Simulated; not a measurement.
# Br6Ru2, PBEsol with spin-orbit coupling: a self-consistent calculation at fixed positions

Program: an electronic-structure code (development build), plane waves with its own PAW datasets. The cell is a known structure type with other elements put in, at an estimated volume. It was generated, and needn't be a real material.

## Input

Lengths are in Å, energies in eV and positions fractional. Keys for the starting density, mixing and convergence are left out.

```yaml
crystal:
  lattice:
    - [6.392587, 0.0, 0.0]
    - [3.196294, -5.570683, 0.0]
    - [2.062563, 0.0, -6.093566]
  atoms:
    - { symbol: Br, position: [0.419, 0.656, 0.228] }
    - { symbol: Br, position: [0.925, 0.656, 0.772] }
    - { symbol: Br, position: [0.581, 0.344, 0.772] }
    - { symbol: Br, position: [0.075, 0.344, 0.228] }
    - { symbol: Ru, position: [0.167, 0.666, 0.0] }
    - { symbol: Ru, position: [0.833, 0.334, 0.0] }
    - { symbol: Br, position: [0.233, 0.0, 0.774] }
    - { symbol: Br, position: [0.767, 0.0, 0.226] }
kpoints:
  mp_grid: { grid: [4, 3, 3], shift: [0.5, 0.0, 0.0] }
magnetization:
  noncollinear: true
  spin_orbit: true
scf:
  occupations: { method: fermi_dirac, width: 0.0889 }
hamiltonian:
  pseudopotentials: { kind: paw_fr }
  xc: pbesol
basis:
  ecutwfc: 420
```

## Result

- Free energy: -28059.1868 eV per cell, -3507.3983 eV per atom (its zero depends on the PAW datasets)
- Energy extrapolated to zero smearing: -28059.0525 eV per cell
- Valence electrons: 74
- k-points at the start of the run: 18
- Spin: spinor wavefunctions, with every site's spin moment under 0.01 μB

Electrons near each atom are the smooth valence density's integral over a sphere (radii in Å: Br 1.40, Ru 1.40). The spheres may overlap, only waves up to 11 Å⁻¹ are summed, and the values aren't ionic charges.

| Atom | Electrons |
|---|---|
| Br 1 | 6.09 |
| Br 2 | 6.09 |
| Br 3 | 6.09 |
| Br 4 | 6.09 |
| Ru 5 | 15.08 |
| Ru 6 | 15.08 |
| Br 7 | 6.07 |
| Br 8 | 6.07 |

Long-wave Fourier components of the smooth valence density, as the integral over the cell of the density times exp(-iG·r), in electrons:

| h k l | d, Å | Re | Im |
|---|---|---|---|
| 0 0 1 | 6.094 | 32.6 | 0.00 |
| 0 1 0 | 5.571 | -14.8 | 0.00 |
| 1 0 0 | 5.320 | 14.6 | 0.00 |
| 1 1 0 | 5.320 | 14.6 | 0.00 |
| 1 0 1 | 4.720 | 13.3 | 0.00 |
| 1 1 1 | 4.720 | 13.3 | 0.00 |
| 0 1 1 | 4.112 | -12.0 | 0.00 |
| 0 1 -1 | 4.112 | -12.0 | 0.00 |
| 1 0 -1 | 3.543 | 10.5 | 0.00 |
| 1 1 -1 | 3.543 | 10.6 | 0.00 |
| 1 2 0 | 3.166 | -19.7 | 0.00 |
| 1 -1 0 | 3.166 | -19.7 | 0.00 |
| 2 1 1 | 3.142 | 18.2 | 0.00 |
| 0 0 2 | 3.047 | 2.94 | 0.00 |

A later search on this cell and these settings reached a lower state, so the state above isn't the ground state.
